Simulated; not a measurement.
# Au6Li2Zr4Ag2, BLYP: a self-consistent calculation at fixed positions

Program: an electronic-structure code (development build), plane waves with its own PAW datasets. The cell is a stack of two films. It was generated, and needn't be a real material.

## Input

Lengths are in Å, energies in eV and positions fractional. Keys for the starting density, mixing and convergence are left out.

```yaml
crystal:
  lattice:
    - [3.655134, -0.032499, -0.011402]
    - [-0.032499, 3.614773, 0.002803]
    - [-0.062658, 0.015402, 19.487921]
  atoms:
    - { symbol: Au, position: [0.915656, 0.860052, 0.071961] }
    - { symbol: Au, position: [0.81789, 0.861228, 0.304201] }
    - { symbol: Au, position: [0.90901, 0.373007, 0.176191] }
    - { symbol: Au, position: [0.917027, 0.361942, 0.422299] }
    - { symbol: Au, position: [0.362917, 0.345134, 0.058855] }
    - { symbol: Au, position: [0.411801, 0.359421, 0.29606] }
    - { symbol: Li, position: [0.444277, 0.8855, 0.183144] }
    - { symbol: Li, position: [0.251561, 0.911827, 0.428821] }
    - { symbol: Zr, position: [0.785227, 0.883316, 0.706156] }
    - { symbol: Zr, position: [0.272737, 0.459464, 0.938821] }
    - { symbol: Zr, position: [0.821386, 0.891591, 0.547264] }
    - { symbol: Zr, position: [0.292856, 0.418072, 0.773139] }
    - { symbol: Ag, position: [0.278933, 0.421065, 0.617852] }
    - { symbol: Ag, position: [0.804815, 0.931316, 0.863546] }
kpoints:
  mp_grid: { grid: [5, 5, 1], shift: [0.5, 0.0, 0.0] }
magnetization:
  spin_polarized: false
scf:
  occupations: { method: cold, width: 0.0109 }
  lower_state_search: "off"
hamiltonian:
  pseudopotentials: { kind: paw }
  xc: blyp
basis:
  ecutwfc: 420
```

## Result

- Free energy: -111459.8967 eV per cell, -7961.4212 eV per atom (its zero depends on the PAW datasets)
- Energy extrapolated to zero smearing: -111459.8967 eV per cell
- Valence electrons: 206
- k-points at the start of the run: 13
- Spin: not polarised

Electrons near each atom are the smooth valence density's integral over a sphere (radii in Å: Au 1.40, Li 1.40, Zr 1.40, Ag 1.40). The spheres may overlap, only waves up to 11 Å⁻¹ are summed, and the values aren't ionic charges.

| Atom | Electrons |
|---|---|
| Au 1 | 18.23 |
| Au 2 | 18.27 |
| Au 3 | 17.98 |
| Au 4 | 17.96 |
| Au 5 | 18.35 |
| Au 6 | 18.28 |
| Li 7 | 3.14 |
| Li 8 | 3.74 |
| Zr 9 | 10.23 |
| Zr 10 | 10.08 |
| Zr 11 | 9.95 |
| Zr 12 | 10.21 |
| Ag 13 | 18.28 |
| Ag 14 | 18.24 |

Long-wave Fourier components of the smooth valence density, as its integral over the cell times exp(-iG·r), in electrons:

| h k l | d, Å | Re | Im |
|---|---|---|---|
| 0 0 1 | 19.488 | 9.69 | -22.5 |
| 0 0 2 | 9.744 | -9.44 | -5.73 |
| 0 0 3 | 6.496 | 13.9 | -3.56 |
| 0 0 4 | 4.872 | -19.8 | -29.9 |
| 0 0 5 | 3.897 | -15.8 | -23.8 |
| 1 0 0 | 3.655 | 22.3 | 12.0 |
| 0 1 0 | 3.614 | -15.5 | -15.2 |
| 1 0 -1 | 3.596 | -14.3 | 5.03 |
| 1 0 1 | 3.588 | 10.4 | -10.8 |
| 0 1 1 | 3.555 | -6.53 | 12.6 |
| 0 1 -1 | 3.553 | 19.6 | -4.53 |
| 1 0 -2 | 3.429 | 24.9 | -10.0 |
| 1 0 2 | 3.415 | -8.57 | -10.6 |
| 0 1 2 | 3.390 | -5.46 | 11.2 |

This state isn't known to be the ground state.
